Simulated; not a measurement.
# O7Mg2P2, PBE: a self-consistent calculation at fixed positions

Program: an electronic-structure code (development build), plane waves with its own PAW datasets. The cell is a slab in vacuum. It was generated, and needn't be a real material.

## Input

Lengths are in Å, energies in eV and positions fractional. Keys for the starting density, mixing and convergence are left out.

```yaml
crystal:
  lattice:
    - [4.555253, 0.0, 0.0]
    - [-0.038098, -8.274657, 0.0]
    - [0.0, 0.0, 13.682456]
  atoms:
    - { symbol: O, position: [0.120112, 0.649109, 0.160559] }
    - { symbol: O, position: [0.321049, 0.007739, 0.038266] }
    - { symbol: O, position: [0.751907, 0.503349, 0.055122] }
    - { symbol: O, position: [0.741479, 0.813069, 0.048164] }
    - { symbol: O, position: [0.328974, 0.308347, 0.036867] }
    - { symbol: Mg, position: [0.619757, 0.34706, 0.160541] }
    - { symbol: Mg, position: [0.623484, 0.956267, 0.156164] }
    - { symbol: P, position: [0.125686, 0.151331, 0.025836] }
    - { symbol: P, position: [0.951665, 0.655902, 0.056111] }
    - { symbol: O, position: [0.874807, 0.147063, 0.111721] }
    - { symbol: O, position: [0.37569, 0.157189, 0.203465] }
kpoints:
  mp_grid: { grid: [4, 2, 1], shift: [0.5, 0.5, 0.0] }
magnetization:
  spin_polarized: false
scf:
  occupations: { method: fermi_dirac }
  lower_state_search: "off"
hamiltonian:
  pseudopotentials: { kind: paw }
  xc: pbe
basis:
  ecutwfc: 420
```

## Result

- Free energy: -9328.8521 eV per cell, -848.0775 eV per atom (its zero depends on the PAW datasets)
- Energy extrapolated to zero smearing: -9328.7629 eV per cell
- Valence electrons: 72
- k-points at the start of the run: 4
- Spin: not polarised

Electrons near each atom are the smooth valence density's integral over a sphere (radii in Å: O 0.95, Mg 1.40, P 1.39). The spheres may overlap, only waves up to 11 Å⁻¹ are summed, and the values aren't ionic charges.

| Atom | Electrons |
|---|---|
| O 1 | 5.65 |
| O 2 | 5.84 |
| O 3 | 5.81 |
| O 4 | 5.74 |
| O 5 | 5.72 |
| Mg 6 | 9.16 |
| Mg 7 | 9.22 |
| P 8 | 7.63 |
| P 9 | 7.27 |
| O 10 | 5.77 |
| O 11 | 5.48 |

Long-wave Fourier components of the smooth valence density, as the integral over the cell of the density times exp(-iG·r), in electrons:

| h k l | d, Å | Re | Im |
|---|---|---|---|
| 0 0 1 | 13.682 | 51.9 | -39.7 |
| 0 1 0 | 8.275 | 7.21 | -10.2 |
| 0 1 1 | 7.080 | -2.77 | -9.98 |
| 0 1 -1 | 7.080 | 11.4 | -0.90 |
| 0 0 2 | 6.841 | 12.6 | -46.4 |
| 0 1 2 | 5.273 | -6.19 | -1.59 |
| 0 1 -2 | 5.273 | 4.96 | 6.32 |
| 0 0 3 | 4.561 | -10.1 | -24.3 |
| 1 0 0 | 4.555 | -8.35 | 7.28 |
| 1 0 1 | 4.322 | 2.65 | 13.1 |
| 1 0 -1 | 4.322 | -9.11 | -1.84 |
| 0 2 0 | 4.137 | -0.05 | -1.83 |
| 1 -1 0 | 3.998 | -0.27 | -12.3 |
| 0 1 3 | 3.994 | -1.09 | 3.66 |

This state isn't known to be the ground state.
